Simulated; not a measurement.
# S4C4Pb2N4, a composed functional: a self-consistent calculation at fixed positions

Program: an electronic-structure code (development build), plane waves with its own PAW datasets. The cell is strained, with displaced atoms. It was generated, and needn't be a real material.

## Input

Lengths are in Å, energies in eV and positions fractional. Keys for the starting density, mixing and convergence are left out.

```yaml
crystal:
  lattice:
    - [4.714954, 3.332802, 0.054166]
    - [4.718093, -3.337437, -0.045152]
    - [0.325534, -0.125312, -7.877107]
  atoms:
    - { symbol: S, position: [0.252024, 0.343499, 0.823816] }
    - { symbol: S, position: [0.646742, 0.75733, 0.685219] }
    - { symbol: S, position: [0.774613, 0.640784, 0.170479] }
    - { symbol: S, position: [0.349178, 0.248208, 0.313089] }
    - { symbol: C, position: [0.508681, 0.272959, 0.908505] }
    - { symbol: C, position: [0.733519, 0.490239, 0.617976] }
    - { symbol: C, position: [0.492305, 0.746277, 0.085235] }
    - { symbol: C, position: [0.273861, 0.519157, 0.383163] }
    - { symbol: Pb, position: [0.120938, 0.873312, 0.735517] }
    - { symbol: Pb, position: [0.86961, 0.117977, 0.254645] }
    - { symbol: "N", position: [0.722187, 0.161806, 0.956067] }
    - { symbol: "N", position: [0.829914, 0.281334, 0.549257] }
    - { symbol: "N", position: [0.266228, 0.853135, 0.053072] }
    - { symbol: "N", position: [0.172867, 0.704011, 0.444414] }
kpoints:
  mp_grid: { grid: [4, 4, 3], shift: [0.5, 0.0, 0.0] }
magnetization:
  spin_polarized: false
scf:
  occupations: { method: fermi_dirac }
  lower_state_search: "off"
hamiltonian:
  pseudopotentials: { kind: paw }
  xc:
    exchange: { pbe: { weight: 1.0, kappa: 0.575, mu: 0.2267 } }
    correlation: lda
basis:
  ecutwfc: 420
```

## Result

- Free energy: -30256.4721 eV per cell, -2161.1766 eV per atom (its zero depends on the PAW datasets)
- Energy extrapolated to zero smearing: -30256.4721 eV per cell
- Valence electrons: 88
- k-points at the start of the run: 24
- Spin: not polarised

Electrons near each atom are the smooth valence density's integral over a sphere (radii in Å: S 1.32, C 1.06, Pb 1.40, N 1.02). The spheres may overlap, only waves up to 11 Å⁻¹ are summed, and the values aren't ionic charges.

| Atom | Electrons |
|---|---|
| S 1 | 5.85 |
| S 2 | 5.80 |
| S 3 | 5.60 |
| S 4 | 5.76 |
| C 5 | 4.77 |
| C 6 | 4.55 |
| C 7 | 4.46 |
| C 8 | 4.97 |
| Pb 9 | 11.81 |
| Pb 10 | 11.84 |
| N 11 | 5.20 |
| N 12 | 5.08 |
| N 13 | 5.11 |
| N 14 | 5.39 |

Long-wave Fourier components of the smooth valence density, as the integral over the cell of the density times exp(-iG·r), in electrons:

| h k l | d, Å | Re | Im |
|---|---|---|---|
| 0 0 1 | 7.875 | 0.18 | -0.32 |
| 1 0 0 | 5.444 | 6.39 | 0.30 |
| 0 1 0 | 5.443 | 6.49 | -0.03 |
| 1 1 0 | 4.713 | 21.4 | 1.56 |
| 0 1 1 | 4.582 | -0.28 | -1.03 |
| 1 0 -1 | 4.482 | -14.4 | 0.96 |
| 1 0 1 | 4.474 | -1.66 | 0.16 |
| 0 1 -1 | 4.379 | 14.5 | -0.34 |
| 1 1 1 | 4.118 | -0.25 | -0.38 |
| 1 1 -1 | 3.974 | -3.51 | -0.12 |
| 0 0 2 | 3.937 | -11.7 | -1.31 |
| 1 -1 0 | 3.334 | -3.51 | -0.64 |
| 0 1 2 | 3.266 | 4.33 | -1.66 |
| 1 0 -2 | 3.193 | -20.0 | 1.40 |

This state isn't known to be the ground state.
